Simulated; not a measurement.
# SbMn2Na3O6, PBE: a self-consistent calculation at fixed positions

Program: an electronic-structure code (development build), plane waves with its own PAW datasets. The cell is disordered. It was generated, and needn't be a real material.

## Input

Lengths are in Å, energies in eV and positions fractional. Keys for the starting density, mixing and convergence are left out.

```yaml
crystal:
  lattice:
    - [4.609952, -0.496513, 0.107559]
    - [1.340077, 5.360006, -0.274909]
    - [-0.301989, -0.497273, 6.125811]
  atoms:
    - { symbol: Sb, position: [0.890174, 0.947708, 0.39987] }
    - { symbol: Mn, position: [0.160402, 0.292168, 0.872858] }
    - { symbol: Mn, position: [0.153069, 0.502066, 0.410257] }
    - { symbol: Na, position: [0.643644, 0.377038, 0.651788] }
    - { symbol: Na, position: [0.664916, 0.46625, 0.145959] }
    - { symbol: Na, position: [0.379394, 0.978914, 0.162914] }
    - { symbol: O, position: [0.844485, 0.049747, 0.073631] }
    - { symbol: O, position: [0.964338, 0.670889, 0.892265] }
    - { symbol: O, position: [0.797375, 0.757456, 0.663716] }
    - { symbol: O, position: [0.333445, 0.638301, 0.902714] }
    - { symbol: O, position: [0.085467, 0.916007, 0.7177] }
    - { symbol: O, position: [0.680565, 0.02485, 0.824586] }
kpoints:
  mp_grid: { grid: [4, 4, 3], shift: [0.5, 0.0, 0.0] }
magnetization:
  spin_polarized: false
scf:
  occupations: { method: fermi_dirac }
  lower_state_search: "off"
hamiltonian:
  pseudopotentials: { kind: paw }
  xc: pbe
basis:
  ecutwfc: 420
```

## Result

- Free energy: -22120.4901 eV per cell, -1843.3742 eV per atom (its zero depends on the PAW datasets)
- Energy extrapolated to zero smearing: -22120.2151 eV per cell
- Valence electrons: 108
- k-points at the start of the run: 24
- Spin: not polarised

Electrons near each atom are the smooth valence density's integral over a sphere (radii in Å: Sb 1.40, Mn 1.40, Na 1.40, O 0.95). The spheres may overlap, only waves up to 11 Å⁻¹ are summed, and the values aren't ionic charges.

| Atom | Electrons |
|---|---|
| Sb 1 | 13.31 |
| Mn 2 | 14.15 |
| Mn 3 | 14.09 |
| Na 4 | 8.62 |
| Na 5 | 8.52 |
| Na 6 | 8.55 |
| O 7 | 5.54 |
| O 8 | 5.44 |
| O 9 | 5.55 |
| O 10 | 5.46 |
| O 11 | 5.53 |
| O 12 | 5.45 |

Long-wave Fourier components of the smooth valence density, as its integral over the cell times exp(-iG·r), in electrons:

| h k l | d, Å | Re | Im |
|---|---|---|---|
| 0 0 1 | 6.093 | 4.49 | 7.40 |
| 0 1 0 | 5.428 | -1.11 | -0.16 |
| 1 0 0 | 4.595 | 17.7 | 1.65 |
| 0 1 -1 | 4.364 | 0.45 | -3.50 |
| 0 1 1 | 3.800 | 5.68 | -9.70 |
| 1 1 0 | 3.766 | -0.18 | 16.9 |
| 1 0 1 | 3.672 | -8.37 | -1.57 |
| 1 0 -1 | 3.665 | -8.57 | -8.53 |
| 1 1 -1 | 3.349 | -1.88 | -12.0 |
| 1 -1 0 | 3.295 | 8.10 | 5.89 |
| 1 1 1 | 3.076 | -6.21 | -16.6 |
| 0 0 2 | 3.046 | -3.55 | 12.4 |
| 1 -1 1 | 3.008 | -0.99 | 7.61 |
| 0 1 -2 | 2.829 | -5.68 | 5.59 |

This state isn't known to be the ground state.
